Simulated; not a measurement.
# OsBr, a composed functional: a self-consistent calculation at fixed positions

Program: an electronic-structure code (development build), plane waves with its own PAW datasets. The cell is a known structure type with other elements put in, at an estimated volume. It was generated, and needn't be a real material.

## Input

Lengths are in Å, energies in eV and positions fractional. Keys for the starting density, mixing and convergence are left out.

```yaml
crystal:
  lattice:
    - [4.23762029, 0.0, 0.0]
    - [0.0, 4.23762029, 0.0]
    - [0.0, 0.0, 4.23762029]
  atoms:
    - { symbol: Os, position: [0.0, 0.0, 0.0], spin: 2.0 }
    - { symbol: Br, position: [0.5, 0.5, 0.5] }
kpoints:
  mp_grid: { grid: [3, 3, 3], shift: [0, 0, 0] }
magnetization:
  spin_polarized: true
scf:
  occupations: { method: fermi_dirac }
hamiltonian:
  pseudopotentials: { kind: paw }
  xc: { preset: r2scan0, exx: 0.148 }
basis:
  ecutwfc: 500
```

## Result

The hybrid ran on the mesh above. Its free energy and density were then corrected to a 4×4×4 mesh, by adding the change that an r2SCAN run showed between the two meshes.

- Free energy: -14182.1263 eV per cell, -7091.0631 eV per atom (its zero depends on the PAW datasets)
- Valence electrons: 23
- Spin: collinear
- Total spin moment of the cell: about 4.8 μB

Electrons near each atom are the smooth valence density's integral over a sphere (radii in Å: Os 1.40, Br 1.40). The spheres may overlap, only waves up to 11 Å⁻¹ are summed, and the values aren't ionic charges. The spin moments are the program's own, from other spheres that don't overlap.

| Atom | Electrons | Spin moment, μB |
|---|---|---|
| Os 1 | 13.91 | 4.35 |
| Br 2 | 5.96 | 0.29 |

Long-wave Fourier components of the smooth valence density, as its integral over the cell times exp(-iG·r), in electrons:

| h k l | d, Å | Re | Im |
|---|---|---|---|
| 0 0 1 | 4.238 | 6.94 | 0.00 |
| 0 1 0 | 4.238 | 7.16 | 0.00 |
| 1 0 0 | 4.238 | 6.94 | 0.00 |
| 0 1 1 | 2.997 | 11.9 | 0.00 |
| 0 1 -1 | 2.997 | 11.9 | 0.00 |
| 1 0 1 | 2.997 | 11.6 | 0.00 |
| 1 0 -1 | 2.997 | 11.6 | 0.00 |
| 1 1 0 | 2.997 | 11.9 | 0.00 |
| 1 -1 0 | 2.997 | 11.9 | 0.00 |
| 1 1 1 | 2.447 | 5.45 | 0.00 |
| 1 1 -1 | 2.447 | 5.45 | 0.00 |
| 1 -1 1 | 2.447 | 5.45 | 0.00 |
| 1 -1 -1 | 2.447 | 5.45 | 0.00 |
| 0 0 2 | 2.119 | 6.74 | 0.00 |

This state isn't known to be the ground state.
